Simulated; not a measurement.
# Ga4Cl8H4, a composed functional: a self-consistent calculation at fixed positions

Program: an electronic-structure code (development build), plane waves with its own PAW datasets. The cell is disordered. It was generated, and needn't be a real material.

## Input

Lengths are in Å, energies in eV and positions fractional. Keys for the starting density, mixing and convergence are left out.

```yaml
crystal:
  lattice:
    - [5.961581, -2.0261, -3.150443]
    - [0.919705, 7.18708, 0.50137]
    - [0.428898, 0.271522, 8.277993]
  atoms:
    - { symbol: Ga, position: [0.486751, 0.828005, 0.605756] }
    - { symbol: Ga, position: [0.982173, 0.390555, 0.28608] }
    - { symbol: Ga, position: [0.597473, 0.532147, 0.307952] }
    - { symbol: Ga, position: [0.69877, 0.4778, 0.863799] }
    - { symbol: Cl, position: [0.987089, 0.899133, 0.724177] }
    - { symbol: Cl, position: [0.298863, 0.195554, 0.64127] }
    - { symbol: Cl, position: [0.55125, 0.94375, 0.258422] }
    - { symbol: Cl, position: [0.710006, 0.863677, 0.012789] }
    - { symbol: Cl, position: [0.133484, 0.535651, 0.671942] }
    - { symbol: Cl, position: [0.760894, 0.225904, 0.598624] }
    - { symbol: Cl, position: [0.183922, 0.644137, 0.027309] }
    - { symbol: Cl, position: [0.278242, 0.156923, 0.281428] }
    - { symbol: H, position: [0.984622, 0.72077, 0.395972] }
    - { symbol: H, position: [0.030163, 0.98111, 0.419043] }
    - { symbol: H, position: [0.360326, 0.383494, 0.98543] }
    - { symbol: H, position: [0.039931, 0.017272, 0.005177] }
kpoints:
  mp_grid: { grid: [3, 3, 3], shift: [0.5, 0.5, 0.0] }
magnetization:
  spin_polarized: false
scf:
  occupations: { method: fermi_dirac }
  lower_state_search: "off"
hamiltonian:
  pseudopotentials: { kind: paw }
  xc: { exchange: { b88: 0.77, rpw86: 0.23 }, correlation: vwn5 }
basis:
  ecutwfc: 420
```

## Result

- Free energy: -24225.6138 eV per cell, -1514.1009 eV per atom (its zero depends on the PAW datasets)
- Energy extrapolated to zero smearing: -24225.4072 eV per cell
- Valence electrons: 112
- k-points at the start of the run: 14
- Spin: not polarised

Electrons near each atom are the smooth valence density's integral over a sphere (radii in Å: Ga 1.40, Cl 1.28, H 0.66). The spheres may overlap, only waves up to 11 Å⁻¹ are summed, and the values aren't ionic charges.

| Atom | Electrons |
|---|---|
| Ga 1 | 11.44 |
| Ga 2 | 11.46 |
| Ga 3 | 11.45 |
| Ga 4 | 11.42 |
| Cl 5 | 6.00 |
| Cl 6 | 6.07 |
| Cl 7 | 6.05 |
| Cl 8 | 6.06 |
| Cl 9 | 6.04 |
| Cl 10 | 6.09 |
| Cl 11 | 6.07 |
| Cl 12 | 6.05 |
| H 13 | 0.48 |
| H 14 | 0.41 |
| H 15 | 0.45 |
| H 16 | 0.37 |

Long-wave Fourier components of the smooth valence density, as its integral over the cell times exp(-iG·r), in electrons:

| h k l | d, Å | Re | Im |
|---|---|---|---|
| 0 0 1 | 7.554 | -10.4 | -1.01 |
| 0 1 0 | 7.101 | -14.4 | 3.61 |
| 1 0 0 | 6.309 | -8.37 | 9.55 |
| 1 0 -1 | 6.222 | 5.66 | 5.12 |
| 0 1 1 | 5.239 | -14.1 | 13.5 |
| 1 -1 -1 | 5.223 | 0.00 | -5.75 |
| 1 -1 0 | 5.208 | -4.29 | 2.67 |
| 0 1 -1 | 5.112 | 0.90 | 0.15 |
| 1 1 0 | 4.342 | -9.02 | -20.3 |
| 1 1 -1 | 4.277 | 13.5 | -1.24 |
| 1 0 1 | 4.100 | 5.00 | 5.72 |
| 1 0 -2 | 4.030 | 12.6 | -2.75 |
| 0 0 2 | 3.777 | -19.7 | -1.50 |
| 1 -1 -2 | 3.740 | -24.6 | -6.85 |

This state isn't known to be the ground state.
